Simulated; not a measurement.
# Sn2S4, r2SCAN: a self-consistent calculation at fixed positions

Program: an electronic-structure code (development build), plane waves with its own PAW datasets. The cell is a known structure type with other elements put in, at an estimated volume, with no exact symmetry. It was generated, and needn't be a real material.

## Input

Lengths are in Å, energies in eV and positions fractional. Keys for the starting density, mixing and convergence are left out.

```yaml
crystal:
  lattice:
    - [5.29423665, 2.93550397, 0.05104471]
    - [-1.84199929, 3.06931164, -0.01263888]
    - [3.6167355, -0.06111707, 5.23834649]
  atoms:
    - { symbol: Sn, position: [0.967468, 0.975323, 0.030242] }
    - { symbol: Sn, position: [0.532978, 0.397138, 0.968255] }
    - { symbol: S, position: [0.197879, 0.106312, 0.268751] }
    - { symbol: S, position: [0.718218, 0.523176, 0.284543] }
    - { symbol: S, position: [0.31697, 0.324448, 0.717513] }
    - { symbol: S, position: [0.820324, 0.818312, 0.722144] }
kpoints:
  mp_grid: { grid: [4, 5, 4], shift: [0.5, 0.0, 0.5] }
magnetization:
  spin_polarized: false
scf:
  occupations: { method: fermi_dirac, width: 0.0272 }
  lower_state_search: "off"
hamiltonian:
  pseudopotentials: { kind: paw }
  xc: r2scan
basis:
  ecutwfc: 500
```

## Result

- Free energy: -15700.8736 eV per cell, -2616.8123 eV per atom (its zero depends on the PAW datasets)
- Energy extrapolated to zero smearing: -15700.8736 eV per cell
- Valence electrons: 52
- k-points at the start of the run: 40
- Spin: not polarised

Electrons near each atom are the smooth valence density's integral over a sphere (radii in Å: Sn 1.40, S 1.32). The spheres may overlap, only waves up to 11 Å⁻¹ are summed, and the values aren't ionic charges.

| Atom | Electrons |
|---|---|
| Sn 1 | 12.61 |
| Sn 2 | 12.43 |
| S 3 | 5.43 |
| S 4 | 5.63 |
| S 5 | 5.38 |
| S 6 | 5.55 |

Long-wave Fourier components of the smooth valence density, as the integral over the cell of the density times exp(-iG·r), in electrons:

| h k l | d, Å | Re | Im |
|---|---|---|---|
| 1 0 1 | 5.269 | 0.20 | -0.58 |
| 0 0 1 | 5.206 | 18.8 | 0.07 |
| 1 0 0 | 5.193 | 0.64 | 4.52 |
| 0 1 -1 | 3.390 | 2.38 | -1.18 |
| 0 1 0 | 3.376 | 0.93 | -5.44 |
| 1 -1 1 | 3.126 | 9.10 | -3.22 |
| 1 1 0 | 3.034 | 10.9 | 5.24 |
| 1 0 2 | 3.033 | -1.05 | -2.93 |
| 2 0 1 | 3.025 | 10.7 | 0.78 |
| 1 0 -1 | 2.989 | 0.03 | 6.48 |
| 1 -1 2 | 2.698 | 8.11 | -3.46 |
| 1 -1 0 | 2.663 | 18.7 | -8.19 |
| 2 0 2 | 2.635 | 22.0 | -1.04 |
| 1 1 1 | 2.624 | 6.30 | 3.57 |

This state isn't known to be the ground state.
